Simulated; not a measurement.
# Ho3Bi3, r2SCAN: a self-consistent calculation at fixed positions

Program: an electronic-structure code (development build), plane waves with its own PAW datasets. The cell is a slab in vacuum. It was generated, and needn't be a real material.

## Input

Lengths are in Å, energies in eV and positions fractional. Keys for the starting density, mixing and convergence are left out.

```yaml
crystal:
  lattice:
    - [4.394207, 0.0, 0.0]
    - [-2.260074, 3.817163, 0.0]
    - [0.0, 0.0, 20.092234]
  atoms:
    - { symbol: Ho, position: [0.757614, 0.29751, 0.132732] }
    - { symbol: Ho, position: [0.404732, 0.556758, 0.308184] }
    - { symbol: Ho, position: [0.102326, 0.892129, 0.497021] }
    - { symbol: Bi, position: [0.425533, 0.589743, 0.046762] }
    - { symbol: Bi, position: [0.076944, 0.885638, 0.228097] }
    - { symbol: Bi, position: [0.771081, 0.264399, 0.401309] }
kpoints:
  mp_grid: { grid: [5, 5, 1], shift: [0.0, 0.0, 0.0] }
magnetization:
  spin_polarized: false
scf:
  occupations: { method: gaussian, width: 0.0125 }
hamiltonian:
  pseudopotentials: { kind: paw }
  xc: r2scan
basis:
  ecutwfc: 500
```

## Result

- Free energy: -71218.6765 eV per cell, -11869.7794 eV per atom (its zero depends on the PAW datasets)
- Energy extrapolated to zero smearing: -71218.6693 eV per cell
- Valence electrons: 108
- k-points at the start of the run: 13
- Spin: not polarised

Electrons near each atom are the smooth valence density's integral over a sphere (radii in Å: Ho 1.40, Bi 1.40). The spheres may overlap, only waves up to 11 Å⁻¹ are summed, and the values aren't ionic charges.

| Atom | Electrons |
|---|---|
| Ho 1 | 18.91 |
| Ho 2 | 18.93 |
| Ho 3 | 18.83 |
| Bi 4 | 12.88 |
| Bi 5 | 13.15 |
| Bi 6 | 13.08 |

Long-wave Fourier components of the smooth valence density, as its integral over the cell times exp(-iG·r), in electrons:

| h k l | d, Å | Re | Im |
|---|---|---|---|
| 0 0 1 | 20.092 | -9.99 | -62.6 |
| 0 0 2 | 10.046 | 5.85 | -3.92 |
| 0 0 3 | 6.697 | -10.3 | -14.4 |
| 0 0 4 | 5.023 | 7.42 | -9.79 |
| 0 0 5 | 4.018 | -21.7 | -2.57 |
| 1 -1 0 | 3.836 | -3.57 | -6.62 |
| 0 1 0 | 3.817 | -8.85 | 2.20 |
| 1 0 0 | 3.781 | 1.63 | -1.72 |
| 1 -1 1 | 3.767 | -1.51 | 17.6 |
| 1 -1 -1 | 3.767 | -5.88 | 10.8 |
| 0 1 1 | 3.750 | -19.4 | 4.66 |
| 0 1 -1 | 3.750 | -12.6 | -19.8 |
| 1 0 1 | 3.716 | -12.4 | 14.1 |
| 1 0 -1 | 3.716 | -18.2 | 5.60 |

This state isn't known to be the ground state.
